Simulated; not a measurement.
# Ni2DySi2, PBE: a self-consistent calculation at fixed positions

Program: an electronic-structure code (development build), plane waves with its own PAW datasets. The cell is a known structure type with other elements put in, then strained and with its atoms displaced. It was generated, and needn't be a real material.

## Input

Lengths are in Å, energies in eV and positions fractional. Keys for the starting density, mixing and convergence are left out.

```yaml
crystal:
  lattice:
    - [0.036825, 4.090145, 0.041227]
    - [4.068719, 0.036825, 0.001264]
    - [2.051279, 2.014782, -4.742879]
  atoms:
    - { symbol: Ni, position: [0.744901, 0.263673, 0.506664] }
    - { symbol: Ni, position: [0.253454, 0.760013, 0.49382] }
    - { symbol: Dy, position: [0.101582, 0.085191, 0.003503] }
    - { symbol: Si, position: [0.348608, 0.28922, 0.261101] }
    - { symbol: Si, position: [0.646119, 0.615271, 0.732559] }
kpoints:
  mp_grid: { grid: [5, 5, 4], shift: [0.5, 0.5, 0.5] }
magnetization:
  spin_polarized: false
scf:
  occupations: { method: fermi_dirac }
  lower_state_search: "off"
hamiltonian:
  pseudopotentials: { kind: paw }
  xc: pbe
basis:
  ecutwfc: 420
```

## Result

- Free energy: -23554.7167 eV per cell, -4710.9433 eV per atom (its zero depends on the PAW datasets)
- Energy extrapolated to zero smearing: -23554.3264 eV per cell
- Valence electrons: 64
- k-points at the start of the run: 50
- Spin: not polarised

Electrons near each atom are the smooth valence density's integral over a sphere (radii in Å: Ni 1.38, Dy 1.40, Si 1.40). The spheres may overlap, only waves up to 11 Å⁻¹ are summed, and the values aren't ionic charges.

| Atom | Electrons |
|---|---|
| Ni 1 | 17.89 |
| Ni 2 | 18.02 |
| Dy 3 | 18.07 |
| Si 4 | 4.03 |
| Si 5 | 3.71 |

Long-wave Fourier components of the smooth valence density, as its integral over the cell times exp(-iG·r), in electrons:

| h k l | d, Å | Re | Im |
|---|---|---|---|
| 0 0 1 | 4.763 | -16.1 | -0.33 |
| 1 0 0 | 3.785 | 8.75 | -8.84 |
| 0 1 0 | 3.742 | 10.4 | -8.03 |
| 0 1 1 | 3.741 | 11.1 | -8.81 |
| 1 0 1 | 3.730 | 8.35 | -9.08 |
| 1 1 1 | 2.910 | -20.6 | -8.86 |
| 1 -1 0 | 2.858 | -12.6 | -3.97 |
| 1 0 -1 | 2.533 | 11.7 | -6.38 |
| 0 1 -1 | 2.504 | 9.70 | -5.02 |
| 0 1 2 | 2.503 | 7.49 | -5.54 |
| 1 1 0 | 2.500 | 28.3 | -11.9 |
| 1 0 2 | 2.484 | 10.5 | -6.80 |
| 1 1 2 | 2.467 | 28.2 | -11.7 |
| 1 -1 -1 | 2.466 | 35.0 | 1.18 |

This state isn't known to be the ground state.
